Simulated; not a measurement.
# KDyS2, PBE +U: a self-consistent calculation at fixed positions

Program: an electronic-structure code (development build), plane waves with its own PAW datasets. The cell is a known structure type with other elements put in, then strained and with its atoms displaced. It was generated, and needn't be a real material.

## Input

Lengths are in Å, energies in eV and positions fractional. Keys for the starting density, mixing and convergence are left out.

```yaml
crystal:
  lattice:
    - [3.97885, -0.003551, 0.040373]
    - [-1.992501, 3.437178, 0.051803]
    - [-1.917024, 1.298093, 7.171087]
  atoms:
    - { symbol: K, position: [0.076792, 0.036534, 0.996767] }
    - { symbol: Dy, position: [0.503145, 0.538515, 0.509689] }
    - { symbol: S, position: [0.22776, 0.805807, 0.683144] }
    - { symbol: S, position: [0.762864, 0.197138, 0.281363] }
kpoints:
  mp_grid: { grid: [5, 5, 3], shift: [0.0, 0.0, 0.5] }
magnetization:
  spin_polarized: true
scf:
  occupations: { method: methfessel_paxton, width: 0.1877 }
hamiltonian:
  pseudopotentials: { kind: paw }
  xc: pbe
  hubbard:
    projectors: all-electron-ortho-atomic
    sites: [{ species: Dy, l: f, u: 5.67, j: 0.56 }]
basis:
  ecutwfc: 420
```

## Result

- Free energy: -13953.9097 eV per cell, -3488.4774 eV per atom (its zero depends on the PAW datasets)
- Energy extrapolated to zero smearing: -13953.9097 eV per cell
- Valence electrons: 41
- k-points at the start of the run: 38
- Spin: collinear
- Total spin moment of the cell: about 5.0 μB

Electrons near each atom are the smooth valence density's integral over a sphere (radii in Å: K 1.40, Dy 1.40, S 1.32). The spheres may overlap, only waves up to 11 Å⁻¹ are summed, and the values aren't ionic charges. The spin moments are the program's own, from other spheres that don't overlap.

| Atom | Electrons | Spin moment, μB |
|---|---|---|
| K 1 | 7.89 | 0.00 |
| Dy 2 | 17.82 | 4.94 |
| S 3 | 5.53 | -0.01 |
| S 4 | 5.41 | -0.01 |

Eigenvalues of the Hubbard occupation matrices (spin up; spin down):

- Dy 2 4f: 1.00 1.00 1.00 1.00 1.00 1.00 1.00; 0.00 0.01 0.01 0.02 0.04 1.00 1.00

Long-wave Fourier components of the smooth valence density, as the integral over the cell of the density times exp(-iG·r), in electrons:

| h k l | d, Å | Re | Im |
|---|---|---|---|
| 0 0 1 | 7.161 | -13.3 | 0.82 |
| 0 0 2 | 3.581 | 14.1 | -2.74 |
| 1 0 0 | 3.416 | -7.85 | -2.34 |
| 1 -1 -1 | 3.404 | -8.54 | -5.24 |
| 0 1 0 | 3.368 | -5.42 | 1.96 |
| 0 1 1 | 3.311 | 11.8 | -5.80 |
| 1 -1 0 | 3.278 | 12.6 | 1.36 |
| 1 0 -1 | 3.239 | 11.9 | -1.59 |
| 1 0 1 | 2.948 | 21.6 | -2.52 |
| 1 -1 -2 | 2.905 | 21.2 | 1.75 |
| 0 1 -1 | 2.839 | 20.3 | -3.81 |
| 0 1 2 | 2.739 | -5.17 | 3.59 |
| 1 -1 1 | 2.684 | -3.98 | -2.47 |
| 1 0 -2 | 2.635 | -5.41 | -3.76 |

This state isn't known to be the ground state. An open f shell has many self-consistent states, and a run often ends in a higher one.
